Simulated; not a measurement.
# VRh3, HSE06: a self-consistent calculation at fixed positions

Program: an electronic-structure code (development build), plane waves with its own PAW datasets. The cell matches entry 1537864 of the Crystallography Open Database, at 1.047 times its volume per atom.

## Input

Lengths are in Å, energies in eV and positions fractional. Keys for the starting density, mixing and convergence are left out.

```yaml
crystal:
  lattice:
    - [3.85373988, 0.0, 0.0]
    - [0.0, 3.85373988, 0.0]
    - [0.0, 0.0, 3.85373988]
  atoms:
    - { symbol: V, position: [0.0, 0.0, 0.0], spin: 2.0 }
    - { symbol: Rh, position: [0.0, 0.5, 0.5], spin: 1.0 }
    - { symbol: Rh, position: [0.5, 0.0, 0.5], spin: 1.0 }
    - { symbol: Rh, position: [0.5, 0.5, 0.0], spin: 1.0 }
kpoints:
  mp_grid: { grid: [5, 5, 5], shift: [0, 0, 0] }
magnetization:
  spin_polarized: true
scf:
  occupations: { method: fermi_dirac, width: 0.0659 }
hamiltonian:
  pseudopotentials: { kind: paw }
  xc: hse06
basis:
  ecutwfc: 420
```

## Result

- Free energy: -22126.6593 eV per cell, -5531.6648 eV per atom (its zero depends on the PAW datasets)
- Energy extrapolated to zero smearing: -22126.6499 eV per cell
- Valence electrons: 64
- k-points at the start of the run: 10
- Spin: collinear
- Total spin moment of the cell: about 0.4 μB

Electrons near each atom are the smooth valence density's integral over a sphere (radii in Å: V 1.40, Rh 1.40). The spheres may overlap, only waves up to 11 Å⁻¹ are summed, and the values aren't ionic charges. The spin moments are the program's own, from other spheres that don't overlap.

| Atom | Electrons | Spin moment, μB |
|---|---|---|
| V 1 | 12.11 | 1.24 |
| Rh 2 | 16.40 | -0.31 |
| Rh 3 | 16.40 | -0.31 |
| Rh 4 | 16.40 | -0.31 |

Long-wave Fourier components of the smooth valence density, as its integral over the cell times exp(-iG·r), in electrons:

| h k l | d, Å | Re | Im |
|---|---|---|---|
| 0 0 1 | 3.854 | -3.09 | 0.00 |
| 0 1 0 | 3.854 | -3.09 | 0.00 |
| 1 0 0 | 3.854 | -3.09 | 0.00 |
| 0 1 1 | 2.725 | -2.17 | 0.00 |
| 0 1 -1 | 2.725 | -2.17 | 0.00 |
| 1 0 1 | 2.725 | -2.17 | 0.00 |
| 1 0 -1 | 2.725 | -2.17 | 0.00 |
| 1 1 0 | 2.725 | -2.17 | 0.00 |
| 1 -1 0 | 2.725 | -2.17 | 0.00 |
| 1 1 1 | 2.225 | 29.4 | 0.00 |
| 1 1 -1 | 2.225 | 29.4 | 0.00 |
| 1 -1 1 | 2.225 | 29.4 | 0.00 |
| 1 -1 -1 | 2.225 | 29.4 | 0.00 |
| 0 0 2 | 1.927 | 24.1 | 0.00 |

This state isn't known to be the ground state.
